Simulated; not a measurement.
# Be5Au, r2SCAN: a self-consistent calculation at fixed positions

Program: an electronic-structure code (development build), plane waves with its own PAW datasets. The cell is strained, with displaced atoms. It was generated, and needn't be a real material.

## Input

Lengths are in Å, energies in eV and positions fractional. Keys for the starting density, mixing and convergence are left out.

```yaml
crystal:
  lattice:
    - [1.0e-05, 2.953903, 2.954372]
    - [2.953863, -0.000174, 2.954556]
    - [2.953851, 2.954075, -0.000162]
  atoms:
    - { symbol: Be, position: [0.665058, 0.671772, 0.571572] }
    - { symbol: Be, position: [0.130381, 0.64548, 0.635642] }
    - { symbol: Be, position: [0.691463, 0.60234, 0.128739] }
    - { symbol: Be, position: [0.646246, 0.154165, 0.594352] }
    - { symbol: Au, position: [0.971691, 0.016795, 0.016948] }
    - { symbol: Be, position: [0.221794, 0.273116, 0.238392] }
kpoints:
  mp_grid: { grid: [5, 5, 5], shift: [0.0, 0.0, 0.0] }
magnetization:
  spin_polarized: false
scf:
  occupations: { method: fermi_dirac, width: 0.0129 }
  lower_state_search: "off"
hamiltonian:
  pseudopotentials: { kind: paw }
  xc: r2scan
basis:
  ecutwfc: 500
```

## Result

- Free energy: -13629.5906 eV per cell, -2271.5984 eV per atom (its zero depends on the PAW datasets)
- Energy extrapolated to zero smearing: -13629.5900 eV per cell
- Valence electrons: 29
- k-points at the start of the run: 63
- Spin: not polarised

Electrons near each atom are the smooth valence density's integral over a sphere (radii in Å: Be 1.31, Au 1.40). The spheres may overlap, only waves up to 11 Å⁻¹ are summed, and the values aren't ionic charges.

| Atom | Electrons |
|---|---|
| Be 1 | 2.86 |
| Be 2 | 2.69 |
| Be 3 | 2.90 |
| Be 4 | 2.77 |
| Au 5 | 18.43 |
| Be 6 | 2.18 |

Long-wave Fourier components of the smooth valence density, as its integral over the cell times exp(-iG·r), in electrons:

| h k l | d, Å | Re | Im |
|---|---|---|---|
| 0 1 0 | 3.411 | 11.6 | -0.87 |
| 0 0 1 | 3.411 | 11.4 | -1.30 |
| 1 1 1 | 3.411 | 11.3 | -0.58 |
| 1 0 0 | 3.411 | 12.2 | 3.20 |
| 1 1 0 | 2.954 | 10.7 | 0.88 |
| 1 0 1 | 2.954 | 11.4 | 0.59 |
| 0 1 1 | 2.954 | 10.5 | -2.35 |
| 0 1 -1 | 2.089 | 7.66 | -0.08 |
| 1 2 1 | 2.089 | 7.65 | -1.02 |
| 1 0 -1 | 2.089 | 7.31 | 2.02 |
| 2 1 1 | 2.089 | 7.52 | 1.06 |
| 1 -1 0 | 2.089 | 7.32 | 2.03 |
| 1 1 2 | 2.089 | 7.62 | -1.04 |
| 1 2 0 | 1.782 | 5.48 | -0.28 |

This state isn't known to be the ground state.
